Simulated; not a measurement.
# F6RhMn, PBE: a self-consistent calculation at fixed positions

Program: an electronic-structure code (development build), plane waves with its own PAW datasets. The cell is a known structure type with other elements put in, then strained and with its atoms displaced. It was generated, and needn't be a real material.

## Input

Lengths are in Å, energies in eV and positions fractional. Keys for the starting density, mixing and convergence are left out.

```yaml
crystal:
  lattice:
    - [4.991504, -0.036877, 0.041383]
    - [-2.527688, 4.366152, -0.019519]
    - [0.059856, -2.89721, 4.649881]
  atoms:
    - { symbol: F, position: [0.242631, 0.900602, 0.777738] }
    - { symbol: F, position: [0.864224, 0.125365, 0.759656] }
    - { symbol: F, position: [0.659082, 0.520693, 0.758903] }
    - { symbol: F, position: [0.742404, 0.083175, 0.22311] }
    - { symbol: F, position: [0.138167, 0.894725, 0.236167] }
    - { symbol: F, position: [0.361728, 0.49311, 0.246553] }
    - { symbol: Rh, position: [0.002137, 0.007342, 0.997967] }
    - { symbol: Mn, position: [0.491994, 0.992553, 0.495394] }
kpoints:
  mp_grid: { grid: [4, 5, 4], shift: [0.5, 0.5, 0.5] }
magnetization:
  spin_polarized: false
scf:
  occupations: { method: fermi_dirac }
  lower_state_search: "off"
hamiltonian:
  pseudopotentials: { kind: paw }
  xc: pbe
basis:
  ecutwfc: 420
```

## Result

- Free energy: -15147.8757 eV per cell, -1893.4845 eV per atom (its zero depends on the PAW datasets)
- Energy extrapolated to zero smearing: -15147.7096 eV per cell
- Valence electrons: 74
- k-points at the start of the run: 40
- Spin: not polarised

Electrons near each atom are the smooth valence density's integral over a sphere (radii in Å: F 0.96, Rh 1.40, Mn 1.40). The spheres may overlap, only waves up to 11 Å⁻¹ are summed, and the values aren't ionic charges.

| Atom | Electrons |
|---|---|
| F 1 | 6.80 |
| F 2 | 6.72 |
| F 3 | 6.75 |
| F 4 | 6.78 |
| F 5 | 6.74 |
| F 6 | 6.74 |
| Rh 7 | 17.63 |
| Mn 8 | 14.66 |

Long-wave Fourier components of the smooth valence density, as its integral over the cell times exp(-iG·r), in electrons:

| h k l | d, Å | Re | Im |
|---|---|---|---|
| 0 0 1 | 4.650 | 4.71 | -0.19 |
| 0 1 -1 | 4.150 | 2.38 | 0.06 |
| 1 -1 0 | 4.141 | 2.20 | 0.22 |
| 1 0 0 | 4.127 | 1.64 | -0.33 |
| 1 -1 1 | 3.718 | 29.5 | -0.31 |
| 0 1 0 | 3.691 | 30.3 | 0.43 |
| 1 0 -1 | 3.637 | 30.2 | -1.29 |
| 1 0 1 | 2.729 | 13.7 | 1.87 |
| 0 1 -2 | 2.719 | 14.7 | -0.48 |
| 1 -1 -1 | 2.704 | 12.5 | 0.42 |
| 1 -2 1 | 2.522 | 5.91 | -0.50 |
| 2 -1 0 | 2.495 | 4.43 | -0.23 |
| 1 1 -1 | 2.490 | 4.81 | -0.17 |
| 1 -1 2 | 2.365 | 0.21 | 0.10 |

This state isn't known to be the ground state.
